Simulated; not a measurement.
# TmCu4Al8, PBE: a self-consistent calculation at fixed positions

Program: an electronic-structure code (development build), plane waves with its own PAW datasets. The cell is a slab in vacuum. It was generated, and needn't be a real material.

## Input

Lengths are in Å, energies in eV and positions fractional. Keys for the starting density, mixing and convergence are left out.

```yaml
crystal:
  lattice:
    - [6.365898, 0.0, 0.0]
    - [-1.075754, -6.297457, 0.0]
    - [0.0, 0.0, 12.966505]
  atoms:
    - { symbol: Tm, position: [0.943465, 0.050388, 0.039317] }
    - { symbol: Cu, position: [0.278843, 0.203616, 0.206609] }
    - { symbol: Cu, position: [0.834121, 0.678048, 0.201199] }
    - { symbol: Cu, position: [0.469994, 0.047029, 0.04308] }
    - { symbol: Cu, position: [0.95877, 0.537033, 0.032261] }
    - { symbol: Al, position: [0.297215, 0.393193, 0.050914] }
    - { symbol: Al, position: [0.268484, 0.745107, 0.148582] }
    - { symbol: Al, position: [0.620725, 0.661621, 0.048514] }
    - { symbol: Al, position: [0.453317, 0.551916, 0.245782] }
    - { symbol: Al, position: [0.61343, 0.94514, 0.216207] }
    - { symbol: Al, position: [0.653228, 0.307446, 0.128247] }
    - { symbol: Al, position: [0.984179, 0.371534, 0.215766] }
    - { symbol: Al, position: [0.958899, 0.981365, 0.286313] }
kpoints:
  mp_grid: { grid: [3, 3, 1], shift: [0.5, 0.0, 0.0] }
magnetization:
  spin_polarized: false
scf:
  occupations: { method: fermi_dirac }
  lower_state_search: "off"
hamiltonian:
  pseudopotentials: { kind: paw }
  xc: pbe
basis:
  ecutwfc: 420
```

## Result

- Free energy: -43706.5035 eV per cell, -3362.0387 eV per atom (its zero depends on the PAW datasets)
- Energy extrapolated to zero smearing: -43706.2289 eV per cell
- Valence electrons: 123
- k-points at the start of the run: 5
- Spin: not polarised

Electrons near each atom are the smooth valence density's integral over a sphere (radii in Å: Tm 1.40, Cu 1.40, Al 1.40). The spheres may overlap, only waves up to 11 Å⁻¹ are summed, and the values aren't ionic charges.

| Atom | Electrons |
|---|---|
| Tm 1 | 20.95 |
| Cu 2 | 18.85 |
| Cu 3 | 19.07 |
| Cu 4 | 18.68 |
| Cu 5 | 18.64 |
| Al 6 | 2.43 |
| Al 7 | 2.39 |
| Al 8 | 2.39 |
| Al 9 | 2.38 |
| Al 10 | 2.44 |
| Al 11 | 2.76 |
| Al 12 | 2.38 |
| Al 13 | 2.21 |

Long-wave Fourier components of the smooth valence density, as its integral over the cell times exp(-iG·r), in electrons:

| h k l | d, Å | Re | Im |
|---|---|---|---|
| 0 0 1 | 12.966 | 78.1 | -66.8 |
| 0 0 2 | 6.483 | 15.0 | -53.4 |
| 0 1 0 | 6.298 | 13.6 | -7.83 |
| 1 0 0 | 6.275 | 21.6 | 6.85 |
| 0 1 1 | 5.665 | 10.9 | -9.22 |
| 0 1 -1 | 5.665 | 16.5 | -4.09 |
| 1 0 1 | 5.648 | 17.4 | -0.12 |
| 1 0 -1 | 5.648 | 16.5 | 15.3 |
| 1 -1 0 | 4.874 | 10.9 | -21.8 |
| 1 -1 1 | 4.563 | -25.5 | -28.9 |
| 1 -1 -1 | 4.563 | 11.2 | 10.8 |
| 0 1 2 | 4.517 | 11.0 | -11.2 |
| 0 1 -2 | 4.517 | 18.2 | 1.86 |
| 1 0 2 | 4.509 | 13.6 | 1.09 |

This state isn't known to be the ground state.
